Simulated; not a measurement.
# TlSn, a composed functional: a self-consistent calculation at fixed positions

Program: an electronic-structure code (development build), plane waves with its own PAW datasets. The cell is a known structure type with other elements put in, at an estimated volume. It was generated, and needn't be a real material.

## Input

Lengths are in Å, energies in eV and positions fractional. Keys for the starting density, mixing and convergence are left out.

```yaml
crystal:
  lattice:
    - [0.0, 3.195627, 3.195627]
    - [3.195627, 0.0, 3.195627]
    - [3.195627, 3.195627, 0.0]
  atoms:
    - { symbol: Tl, position: [0.25, 0.25, 0.25] }
    - { symbol: Sn, position: [0.0, 0.0, 0.0] }
kpoints:
  mp_grid: { grid: [5, 5, 5], shift: [0.0, 0.0, 0.0] }
magnetization:
  spin_polarized: false
scf:
  occupations: { method: fermi_dirac }
  lower_state_search: "off"
hamiltonian:
  pseudopotentials: { kind: paw }
  xc: { exchange: { rpbe: 0.62, b88: 0.38 }, correlation: vwn5 }
basis:
  ecutwfc: 420
```

## Result

- Free energy: -17660.2261 eV per cell, -8830.1131 eV per atom (its zero depends on the PAW datasets)
- Energy extrapolated to zero smearing: -17660.2101 eV per cell
- Valence electrons: 27
- k-points at the start of the run: 10
- Spin: not polarised

Electrons near each atom are the smooth valence density's integral over a sphere (radii in Å: Tl 1.40, Sn 1.40). The spheres may overlap, only waves up to 11 Å⁻¹ are summed, and the values aren't ionic charges.

| Atom | Electrons |
|---|---|
| Tl 1 | 11.51 |
| Sn 2 | 12.36 |

Long-wave Fourier components of the smooth valence density, as its integral over the cell times exp(-iG·r), in electrons:

| h k l | d, Å | Re | Im |
|---|---|---|---|
| 0 0 1 | 3.690 | 9.55 | -8.40 |
| 0 1 0 | 3.690 | 9.55 | -8.40 |
| 1 0 0 | 3.690 | 9.55 | -8.40 |
| 1 1 1 | 3.690 | 9.55 | 8.40 |
| 0 1 1 | 3.196 | 1.22 | 0.00 |
| 1 0 1 | 3.196 | 1.22 | 0.00 |
| 1 1 0 | 3.196 | 1.22 | 0.00 |
| 0 1 -1 | 2.260 | 10.8 | 0.00 |
| 1 0 -1 | 2.260 | 10.8 | 0.00 |
| 1 1 2 | 2.260 | 10.8 | 0.00 |
| 1 2 1 | 2.260 | 10.8 | 0.00 |
| 1 -1 0 | 2.260 | 10.8 | 0.00 |
| 2 1 1 | 2.260 | 10.8 | 0.00 |
| 0 1 2 | 1.927 | 4.94 | 3.48 |

This state isn't known to be the ground state.
